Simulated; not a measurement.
# Lu2Bi4O8Br2, r2SCAN: a self-consistent calculation at fixed positions

Program: an electronic-structure code (development build), plane waves with its own PAW datasets. The cell is a slab in vacuum. It was generated, and needn't be a real material.

## Input

Lengths are in Å, energies in eV and positions fractional. Keys for the starting density, mixing and convergence are left out.

```yaml
crystal:
  lattice:
    - [3.777645, 0.0, 0.0]
    - [-0.274372, 9.067108, 0.0]
    - [0.0, 0.0, 23.12263186]
  atoms:
    - { symbol: Lu, position: [0.009808, 0.996207, 0.37235712] }
    - { symbol: Lu, position: [0.901603, 0.993711, 0.545425] }
    - { symbol: Bi, position: [0.43863, 0.713793, 0.45724425] }
    - { symbol: Bi, position: [0.381348, 0.717997, 0.63239479] }
    - { symbol: Bi, position: [0.433522, 0.263682, 0.45947373] }
    - { symbol: Bi, position: [0.389624, 0.253564, 0.62919169] }
    - { symbol: O, position: [0.935685, 0.831686, 0.45415733] }
    - { symbol: O, position: [0.881321, 0.841303, 0.62685102] }
    - { symbol: O, position: [0.509391, 0.856542, 0.37377906] }
    - { symbol: O, position: [0.422618, 0.839249, 0.54250914] }
    - { symbol: O, position: [0.968943, 0.141214, 0.45941244] }
    - { symbol: O, position: [0.913503, 0.125585, 0.62801422] }
    - { symbol: O, position: [0.479119, 0.146653, 0.36760521] }
    - { symbol: O, position: [0.416159, 0.12617, 0.54528815] }
    - { symbol: Br, position: [0.949575, 0.500711, 0.3737648] }
    - { symbol: Br, position: [0.931487, 0.48978, 0.5398349] }
kpoints:
  mp_grid: { grid: [5, 2, 1], shift: [0.5, 0.5, 0.0] }
magnetization:
  spin_polarized: false
scf:
  occupations: { method: fermi_dirac }
  lower_state_search: "off"
hamiltonian:
  pseudopotentials: { kind: paw }
  xc: r2scan
efield:
  axis: 3
  dipole_correction: true
basis:
  ecutwfc: 500
```

## Result

- Free energy: -89271.8140 eV per cell, -5579.4884 eV per atom (its zero depends on the PAW datasets)
- Energy extrapolated to zero smearing: -89271.7213 eV per cell
- Valence electrons: 172
- k-points at the start of the run: 5
- Spin: not polarised

Electrons near each atom are the smooth valence density's integral over a sphere (radii in Å: Lu 1.40, Bi 1.40, O 0.95, Br 1.40). The spheres may overlap, only waves up to 11 Å⁻¹ are summed, and the values aren't ionic charges.

| Atom | Electrons |
|---|---|
| Lu 1 | 22.82 |
| Lu 2 | 22.97 |
| Bi 3 | 12.72 |
| Bi 4 | 12.66 |
| Bi 5 | 12.72 |
| Bi 6 | 12.70 |
| O 7 | 5.73 |
| O 8 | 5.65 |
| O 9 | 5.62 |
| O 10 | 5.68 |
| O 11 | 5.75 |
| O 12 | 5.67 |
| O 13 | 5.58 |
| O 14 | 5.73 |
| Br 15 | 6.00 |
| Br 16 | 6.07 |

Long-wave Fourier components of the smooth valence density, as its integral over the cell times exp(-iG·r), in electrons:

| h k l | d, Å | Re | Im |
|---|---|---|---|
| 0 0 1 | 23.123 | -141 | -0.22 |
| 0 0 2 | 11.561 | 66.9 | 0.44 |
| 0 1 0 | 9.067 | 55.4 | 2.63 |
| 0 1 1 | 8.441 | -45.6 | -10.0 |
| 0 1 -1 | 8.441 | -45.2 | 5.71 |
| 0 0 3 | 7.707 | 5.62 | 0.17 |
| 0 1 2 | 7.135 | 21.0 | 8.46 |
| 0 1 -2 | 7.135 | 21.3 | -6.47 |
| 0 1 3 | 5.872 | 4.76 | 3.87 |
| 0 1 -3 | 5.872 | 2.84 | -3.40 |
| 0 0 4 | 5.781 | -39.6 | -2.51 |
| 0 1 4 | 4.874 | -18.0 | -21.4 |
| 0 1 -4 | 4.874 | -15.5 | 19.3 |
| 0 0 5 | 4.625 | 28.3 | 6.03 |

This state isn't known to be the ground state.
